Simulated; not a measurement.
# Ca2Pb6, r2SCAN: a self-consistent calculation at fixed positions

Program: an electronic-structure code (development build), plane waves with its own PAW datasets. The cell is strained, with displaced atoms. It was generated, and needn't be a real material.

## Input

Lengths are in Å, energies in eV and positions fractional. Keys for the starting density, mixing and convergence are left out.

```yaml
crystal:
  lattice:
    - [9.777017, -0.007444, -0.008178]
    - [-0.003722, 4.899484, 0.008396]
    - [-0.004089, 0.008396, 4.897682]
  atoms:
    - { symbol: Ca, position: [0.988722, 0.026705, 0.970093] }
    - { symbol: Ca, position: [0.503067, 0.967703, 0.979032] }
    - { symbol: Pb, position: [0.998816, 0.453956, 0.50634] }
    - { symbol: Pb, position: [0.5136, 0.472769, 0.472482] }
    - { symbol: Pb, position: [0.231734, 0.040596, 0.497037] }
    - { symbol: Pb, position: [0.767979, 0.942687, 0.559918] }
    - { symbol: Pb, position: [0.249773, 0.588687, 0.917959] }
    - { symbol: Pb, position: [0.748643, 0.519203, 0.011891] }
kpoints:
  mp_grid: { grid: [2, 4, 4], shift: [0.0, 0.0, 0.0] }
magnetization:
  spin_polarized: false
scf:
  occupations: { method: gaussian, width: 0.1854 }
  lower_state_search: "off"
hamiltonian:
  pseudopotentials: { kind: paw }
  xc: r2scan
basis:
  ecutwfc: 500
```

## Result

- Free energy: -75170.4864 eV per cell, -9396.3108 eV per atom (its zero depends on the PAW datasets)
- Energy extrapolated to zero smearing: -75170.4449 eV per cell
- Valence electrons: 104
- k-points at the start of the run: 20
- Spin: not polarised

Electrons near each atom are the smooth valence density's integral over a sphere (radii in Å: Ca 1.40, Pb 1.40). The spheres may overlap, only waves up to 11 Å⁻¹ are summed, and the values aren't ionic charges.

| Atom | Electrons |
|---|---|
| Ca 1 | 8.46 |
| Ca 2 | 8.39 |
| Pb 3 | 12.09 |
| Pb 4 | 12.03 |
| Pb 5 | 12.07 |
| Pb 6 | 12.11 |
| Pb 7 | 12.07 |
| Pb 8 | 12.09 |

Long-wave Fourier components of the smooth valence density, as its integral over the cell times exp(-iG·r), in electrons:

| h k l | d, Å | Re | Im |
|---|---|---|---|
| 1 0 0 | 9.777 | 2.90 | 2.04 |
| 0 1 0 | 4.899 | -5.36 | 3.44 |
| 0 0 1 | 4.898 | -7.09 | 9.30 |
| 2 0 0 | 4.888 | -6.05 | -1.14 |
| 1 -1 0 | 4.383 | 4.25 | 1.70 |
| 1 0 -1 | 4.382 | -4.40 | -1.26 |
| 1 1 0 | 4.378 | 0.85 | -5.79 |
| 1 0 1 | 4.376 | -0.66 | 4.68 |
| 0 1 1 | 3.470 | -5.63 | 11.4 |
| 2 -1 0 | 3.463 | -3.50 | 12.1 |
| 2 0 -1 | 3.463 | -3.58 | 7.55 |
| 2 1 0 | 3.458 | -5.79 | -8.03 |
| 0 1 -1 | 3.458 | 1.24 | 5.50 |
| 2 0 1 | 3.457 | -5.87 | -3.68 |

This state isn't known to be the ground state.
